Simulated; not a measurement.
# Cl4Mg2Sr4, PBE: a self-consistent calculation at fixed positions

Program: an electronic-structure code (development build), plane waves with its own PAW datasets. The cell is a known structure type with other elements put in, at an estimated volume. It was generated, and needn't be a real material.

## Input

Lengths are in Å, energies in eV and positions fractional. Keys for the starting density, mixing and convergence are left out.

```yaml
crystal:
  lattice:
    - [5.375552, 3.135913, 0.0]
    - [5.375552, -3.135913, 0.0]
    - [1.980766, 0.0, -8.464998]
  atoms:
    - { symbol: Cl, position: [0.27382, 0.99836, 0.99744] }
    - { symbol: Cl, position: [0.00164, 0.72618, 0.50256] }
    - { symbol: Cl, position: [0.72618, 0.00164, 0.00256] }
    - { symbol: Cl, position: [0.99836, 0.27382, 0.49744] }
    - { symbol: Mg, position: [0.1312, 0.8688, 0.75] }
    - { symbol: Mg, position: [0.8688, 0.1312, 0.25] }
    - { symbol: Sr, position: [0.49302, 0.21062, 0.64778] }
    - { symbol: Sr, position: [0.78938, 0.50698, 0.85222] }
    - { symbol: Sr, position: [0.50698, 0.78938, 0.35222] }
    - { symbol: Sr, position: [0.21062, 0.49302, 0.14778] }
kpoints:
  mp_grid: { grid: [4, 4, 2], shift: [0.0, 0.0, 0.5] }
magnetization:
  spin_polarized: false
scf:
  occupations: { method: fermi_dirac }
  lower_state_search: "off"
hamiltonian:
  pseudopotentials: { kind: paw }
  xc: pbe
basis:
  ecutwfc: 420
```

## Result

- Free energy: -22351.6480 eV per cell, -2235.1648 eV per atom (its zero depends on the PAW datasets)
- Energy extrapolated to zero smearing: -22351.5334 eV per cell
- Valence electrons: 88
- k-points at the start of the run: 10
- Spin: not polarised

Electrons near each atom are the smooth valence density's integral over a sphere (radii in Å: Cl 1.28, Mg 1.40, Sr 1.40). The spheres may overlap, only waves up to 11 Å⁻¹ are summed, and the values aren't ionic charges.

| Atom | Electrons |
|---|---|
| Cl 1 | 6.21 |
| Cl 2 | 6.21 |
| Cl 3 | 6.21 |
| Cl 4 | 6.21 |
| Mg 5 | 8.81 |
| Mg 6 | 8.81 |
| Sr 7 | 8.00 |
| Sr 8 | 8.00 |
| Sr 9 | 8.00 |
| Sr 10 | 8.00 |

Long-wave Fourier components of the smooth valence density, as its integral over the cell times exp(-iG·r), in electrons:

| h k l | d, Å | Re | Im |
|---|---|---|---|
| 0 1 0 | 5.380 | 10.1 | 0.00 |
| 1 0 0 | 5.380 | 10.1 | 0.00 |
| 1 1 0 | 5.234 | 5.81 | 0.00 |
| 0 1 1 | 4.802 | -0.62 | 0.00 |
| 1 0 1 | 4.802 | 0.62 | 0.00 |
| 0 1 -1 | 4.317 | 4.72 | 0.00 |
| 1 0 -1 | 4.317 | -4.72 | 0.00 |
| 0 0 2 | 4.232 | -3.61 | 0.00 |
| 1 1 2 | 3.733 | 5.04 | 0.00 |
| 0 1 2 | 3.534 | -10.7 | 0.00 |
| 1 0 2 | 3.534 | -10.7 | 0.00 |
| 1 0 -2 | 3.152 | 8.01 | 0.00 |
| 0 1 -2 | 3.152 | 8.01 | 0.00 |
| 1 -1 0 | 3.136 | -7.63 | 0.00 |

This state isn't known to be the ground state.
